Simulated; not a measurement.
# Tl2CO5, PBE: a self-consistent calculation at fixed positions

Program: an electronic-structure code (development build), plane waves with its own PAW datasets. The cell is a known structure type with other elements put in, at an estimated volume. It was generated, and needn't be a real material.

## Input

Lengths are in Å, energies in eV and positions fractional. Keys for the starting density, mixing and convergence are left out.

```yaml
crystal:
  lattice:
    - [0.0, 3.81859, 0.0]
    - [3.821556, 0.0, 0.0]
    - [1.910778, 1.909295, -6.760644]
  atoms:
    - { symbol: Tl, position: [0.0, 0.0, 0.0] }
    - { symbol: Tl, position: [0.68433, 0.68433, 0.63134] }
    - { symbol: C, position: [0.338, 0.338, 0.324] }
    - { symbol: O, position: [0.604, 0.104, 0.792] }
    - { symbol: O, position: [0.102, 0.602, 0.796] }
    - { symbol: O, position: [0.591, 0.305, 0.39] }
    - { symbol: O, position: [0.019, 0.305, 0.39] }
    - { symbol: O, position: [0.443, 0.443, 0.114] }
kpoints:
  mp_grid: { grid: [5, 5, 3], shift: [0.0, 0.0, 0.5] }
magnetization:
  spin_polarized: false
scf:
  occupations: { method: fermi_dirac }
  lower_state_search: "off"
hamiltonian:
  pseudopotentials: { kind: paw }
  xc: pbe
basis:
  ecutwfc: 420
```

## Result

- Free energy: -25964.6987 eV per cell, -3245.5873 eV per atom (its zero depends on the PAW datasets)
- Energy extrapolated to zero smearing: -25964.6525 eV per cell
- Valence electrons: 60
- k-points at the start of the run: 38
- Spin: not polarised

Electrons near each atom are the smooth valence density's integral over a sphere (radii in Å: Tl 1.40, C 1.06, O 0.95). The spheres may overlap, only waves up to 11 Å⁻¹ are summed, and the values aren't ionic charges.

| Atom | Electrons |
|---|---|
| Tl 1 | 11.10 |
| Tl 2 | 11.29 |
| C 3 | 6.53 |
| O 4 | 5.59 |
| O 5 | 5.58 |
| O 6 | 6.16 |
| O 7 | 6.16 |
| O 8 | 5.70 |

Long-wave Fourier components of the smooth valence density, as its integral over the cell times exp(-iG·r), in electrons:

| h k l | d, Å | Re | Im |
|---|---|---|---|
| 0 0 1 | 6.761 | 0.82 | 5.27 |
| 0 1 0 | 3.678 | -4.38 | -5.70 |
| 0 1 1 | 3.678 | -4.38 | 5.70 |
| 1 0 0 | 3.675 | -0.22 | 5.80 |
| 1 0 1 | 3.675 | -0.22 | -5.80 |
| 0 0 2 | 3.380 | 0.11 | 3.61 |
| 0 1 -1 | 2.915 | 20.3 | -1.67 |
| 0 1 2 | 2.915 | 20.3 | 1.67 |
| 1 0 2 | 2.913 | 11.4 | 7.23 |
| 1 0 -1 | 2.913 | 11.4 | -7.23 |
| 1 1 1 | 2.701 | 8.09 | 0.00 |
| 1 -1 0 | 2.701 | 8.09 | 0.00 |
| 1 1 0 | 2.508 | 3.11 | 6.35 |
| 1 1 2 | 2.508 | 3.11 | -6.35 |

This state isn't known to be the ground state.
